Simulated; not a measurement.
# O8S4, r2SCAN: a self-consistent calculation at fixed positions

Program: an electronic-structure code (development build), plane waves with its own PAW datasets. The cell is a known structure type with other elements put in, then strained and with its atoms displaced. It was generated, and needn't be a real material.

## Input

Lengths are in Å, energies in eV and positions fractional. Keys for the starting density, mixing and convergence are left out.

```yaml
crystal:
  lattice:
    - [4.969276, 0.003589, 0.004523]
    - [0.003163, 4.361665, -0.011399]
    - [0.006715, -0.019203, 7.340989]
  atoms:
    - { symbol: O, position: [0.275925, 0.153331, 0.81027] }
    - { symbol: O, position: [0.775594, 0.852757, 0.365567] }
    - { symbol: O, position: [0.772703, 0.131119, 0.83876] }
    - { symbol: O, position: [0.266405, 0.827629, 0.332899] }
    - { symbol: O, position: [0.465803, 0.573996, 0.947839] }
    - { symbol: O, position: [0.521103, 0.394123, 0.471623] }
    - { symbol: O, position: [0.000634, 0.785368, 0.673654] }
    - { symbol: O, position: [0.983684, 0.227043, 0.156243] }
    - { symbol: S, position: [0.485018, 0.263318, 0.995972] }
    - { symbol: S, position: [0.496297, 0.710788, 0.494814] }
    - { symbol: S, position: [0.026876, 0.105769, 0.394711] }
    - { symbol: S, position: [0.010407, 0.869608, 0.868009] }
kpoints:
  mp_grid: { grid: [4, 4, 3], shift: [0.0, 0.0, 0.0] }
magnetization:
  spin_polarized: false
scf:
  occupations: { method: tetrahedron }
  lower_state_search: "off"
hamiltonian:
  pseudopotentials: { kind: paw }
  xc: r2scan
basis:
  ecutwfc: 500
```

## Result

- Free energy: -8157.9431 eV per cell, -679.8286 eV per atom (its zero depends on the PAW datasets)
- Valence electrons: 72
- k-points at the start of the run: 26
- Spin: not polarised

Electrons near each atom are the smooth valence density's integral over a sphere (radii in Å: O 0.95, S 1.32). The spheres may overlap, only waves up to 11 Å⁻¹ are summed, and the values aren't ionic charges.

| Atom | Electrons |
|---|---|
| O 1 | 5.67 |
| O 2 | 5.77 |
| O 3 | 5.74 |
| O 4 | 5.74 |
| O 5 | 5.99 |
| O 6 | 5.99 |
| O 7 | 5.92 |
| O 8 | 5.49 |
| S 9 | 6.90 |
| S 10 | 7.26 |
| S 11 | 5.85 |
| S 12 | 6.93 |

Long-wave Fourier components of the smooth valence density, as its integral over the cell times exp(-iG·r), in electrons:

| h k l | d, Å | Re | Im |
|---|---|---|---|
| 0 0 1 | 7.341 | -1.64 | 2.70 |
| 1 0 0 | 4.969 | 0.38 | -1.34 |
| 0 1 0 | 4.362 | 9.35 | 0.02 |
| 1 0 1 | 4.119 | 0.76 | -1.66 |
| 1 0 -1 | 4.112 | -0.34 | -1.08 |
| 0 1 -1 | 3.758 | -1.87 | -12.1 |
| 0 1 1 | 3.741 | 0.37 | -10.1 |
| 0 0 2 | 3.671 | 1.50 | 18.8 |
| 1 1 0 | 3.280 | 15.1 | 2.68 |
| 1 -1 0 | 3.276 | 13.1 | -0.28 |
| 1 1 -1 | 2.998 | 9.35 | -0.39 |
| 1 -1 1 | 2.997 | 6.39 | 5.99 |
| 1 1 1 | 2.992 | -8.47 | -1.38 |
| 1 -1 -1 | 2.986 | -9.66 | 1.44 |

This state isn't known to be the ground state.
